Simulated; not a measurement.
# Ca4Mg7As8, r2SCAN: a self-consistent calculation at fixed positions

Program: an electronic-structure code (development build), plane waves with its own PAW datasets. The cell is a crystal's, with a point defect. It was generated, and needn't be a real material.

## Input

Lengths are in Å, energies in eV and positions fractional. Keys for the starting density, mixing and convergence are left out.

```yaml
crystal:
  lattice:
    - [4.596024, 7.547336, -0.187503]
    - [-4.17117, 7.302046, -0.160188]
    - [-0.022437, -0.164893, 6.778298]
  atoms:
    - { symbol: Ca, position: [0.013182, 0.986645, 0.958286] }
    - { symbol: Ca, position: [0.004662, 0.516417, 0.99461] }
    - { symbol: Ca, position: [0.501975, 0.006302, 0.951101] }
    - { symbol: Ca, position: [0.472927, 0.486477, 0.0162] }
    - { symbol: Mg, position: [0.183286, 0.129767, 0.614946] }
    - { symbol: Mg, position: [0.183945, 0.662027, 0.67483] }
    - { symbol: Mg, position: [0.647378, 0.141841, 0.632255] }
    - { symbol: Mg, position: [0.669475, 0.640196, 0.63223] }
    - { symbol: Mg, position: [0.343953, 0.80108, 0.369424] }
    - { symbol: Mg, position: [0.861254, 0.332086, 0.379152] }
    - { symbol: Mg, position: [0.825648, 0.796712, 0.353417] }
    - { symbol: As, position: [0.141103, 0.171165, 0.236715] }
    - { symbol: As, position: [0.169004, 0.628107, 0.258599] }
    - { symbol: As, position: [0.682353, 0.156178, 0.284635] }
    - { symbol: As, position: [0.656318, 0.6615, 0.270037] }
    - { symbol: As, position: [0.352171, 0.32527, 0.752592] }
    - { symbol: As, position: [0.311311, 0.89362, 0.762177] }
    - { symbol: As, position: [0.755422, 0.389285, 0.722445] }
    - { symbol: As, position: [0.835467, 0.854443, 0.751276] }
kpoints:
  mp_grid: { grid: [3, 3, 3], shift: [0.0, 0.0, 0.5] }
magnetization:
  spin_polarized: false
scf:
  occupations: { method: fermi_dirac }
  lower_state_search: "off"
hamiltonian:
  pseudopotentials: { kind: paw }
  xc: r2scan
basis:
  ecutwfc: 500
```

## Result

- Free energy: -59698.7568 eV per cell, -3142.0398 eV per atom (its zero depends on the PAW datasets)
- Energy extrapolated to zero smearing: -59698.6283 eV per cell
- Valence electrons: 230
- k-points at the start of the run: 14
- Spin: not polarised

Electrons near each atom are the smooth valence density's integral over a sphere (radii in Å: Ca 1.40, Mg 1.40, As 1.40). The spheres may overlap, only waves up to 11 Å⁻¹ are summed, and the values aren't ionic charges.

| Atom | Electrons |
|---|---|
| Ca 1 | 8.51 |
| Ca 2 | 8.46 |
| Ca 3 | 8.54 |
| Ca 4 | 8.48 |
| Mg 5 | 9.48 |
| Mg 6 | 8.96 |
| Mg 7 | 9.34 |
| Mg 8 | 9.67 |
| Mg 9 | 8.98 |
| Mg 10 | 9.22 |
| Mg 11 | 9.12 |
| As 12 | 14.16 |
| As 13 | 14.15 |
| As 14 | 14.11 |
| As 15 | 14.40 |
| As 16 | 14.32 |
| As 17 | 14.56 |
| As 18 | 14.46 |
| As 19 | 14.38 |

Long-wave Fourier components of the smooth valence density, as its integral over the cell times exp(-iG·r), in electrons:

| h k l | d, Å | Re | Im |
|---|---|---|---|
| 1 0 0 | 7.732 | -1.36 | 7.04 |
| 1 1 0 | 7.410 | 4.14 | -5.46 |
| 0 1 0 | 7.359 | 2.20 | 7.34 |
| 0 0 1 | 6.772 | -13.2 | 11.8 |
| 1 0 -1 | 5.168 | -5.17 | -2.27 |
| 1 1 -1 | 5.122 | 4.88 | 11.4 |
| 0 1 -1 | 5.034 | -4.97 | -10.3 |
| 1 0 1 | 5.024 | 7.30 | -26.0 |
| 0 1 1 | 4.935 | 4.28 | 6.77 |
| 1 1 1 | 4.885 | -12.3 | 10.9 |
| 2 1 0 | 4.410 | -9.04 | -1.71 |
| 1 -1 0 | 4.378 | -2.44 | -10.1 |
| 1 2 0 | 4.202 | -7.93 | -5.38 |
| 2 0 0 | 3.866 | -49.4 | -14.3 |

This state isn't known to be the ground state.
